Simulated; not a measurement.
# Ru2O4, r2SCAN: a self-consistent calculation at fixed positions

Program: an electronic-structure code (development build), plane waves with its own PAW datasets. The cell is a known structure type with other elements put in, at an estimated volume. It was generated, and needn't be a real material.

## Input

Lengths are in Å, energies in eV and positions fractional. Keys for the starting density, mixing and convergence are left out.

```yaml
crystal:
  lattice:
    - [4.5987661, 0.0, 0.0]
    - [0.0, 4.5987661, 0.0]
    - [0.0, 0.0, 3.0230066]
  symmetry: { detect: false, time_reversal: true }
  atoms:
    - { symbol: Ru, position: [0.0, 0.0, 0.0], spin: 4.0 }
    - { symbol: Ru, position: [0.5, 0.5, 0.5], spin: 4.0 }
    - { symbol: O, position: [0.304, 0.304, 0.0] }
    - { symbol: O, position: [0.696, 0.696, 0.0] }
    - { symbol: O, position: [0.804, 0.196, 0.5] }
    - { symbol: O, position: [0.196, 0.804, 0.5] }
kpoints:
  mp_grid: { grid: [4, 4, 6], shift: [0.5, 0.5, 0.5] }
magnetization:
  spin_polarized: true
scf:
  occupations: { method: gaussian, width: 0.0131 }
hamiltonian:
  pseudopotentials: { kind: paw }
  xc: r2scan
basis:
  ecutwfc: 500
```

## Result

- Free energy: -14052.3987 eV per cell, -2342.0665 eV per atom (its zero depends on the PAW datasets)
- Energy extrapolated to zero smearing: -14052.3987 eV per cell
- Valence electrons: 56
- k-points at the start of the run: 48
- Spin: collinear
- Total spin moment of the cell: about 0.0 μB

Electrons near each atom are the smooth valence density's integral over a sphere (radii in Å: Ru 1.40, O 0.95). The spheres may overlap, only waves up to 11 Å⁻¹ are summed, and the values aren't ionic charges. The spin moments are the program's own, from other spheres that don't overlap.

| Atom | Electrons | Spin moment, μB |
|---|---|---|
| Ru 1 | 15.74 | -0.79 |
| Ru 2 | 15.74 | 0.79 |
| O 3 | 5.76 | 0.04 |
| O 4 | 5.76 | 0.04 |
| O 5 | 5.76 | -0.04 |
| O 6 | 5.76 | -0.04 |

Long-wave Fourier components of the smooth valence density, as its integral over the cell times exp(-iG·r), in electrons:

| h k l | d, Å | Re | Im |
|---|---|---|---|
| 1 1 0 | 3.252 | 22.2 | 0.00 |
| 1 -1 0 | 3.252 | 22.2 | 0.00 |
| 0 1 1 | 2.526 | 10.7 | 0.00 |
| 0 1 -1 | 2.526 | 10.7 | 0.00 |
| 1 0 1 | 2.526 | 10.7 | 0.00 |
| 1 0 -1 | 2.526 | 10.7 | 0.00 |
| 0 2 0 | 2.299 | 3.23 | 0.00 |
| 2 0 0 | 2.299 | 3.23 | 0.00 |
| 1 1 1 | 2.214 | -12.1 | 0.00 |
| 1 1 -1 | 2.214 | -12.1 | 0.00 |
| 1 -1 1 | 2.214 | 12.1 | 0.00 |
| 1 -1 -1 | 2.214 | 12.1 | 0.00 |
| 1 2 0 | 2.057 | 7.52 | 0.00 |
| 1 -2 0 | 2.057 | -7.52 | 0.00 |

This state isn't known to be the ground state.
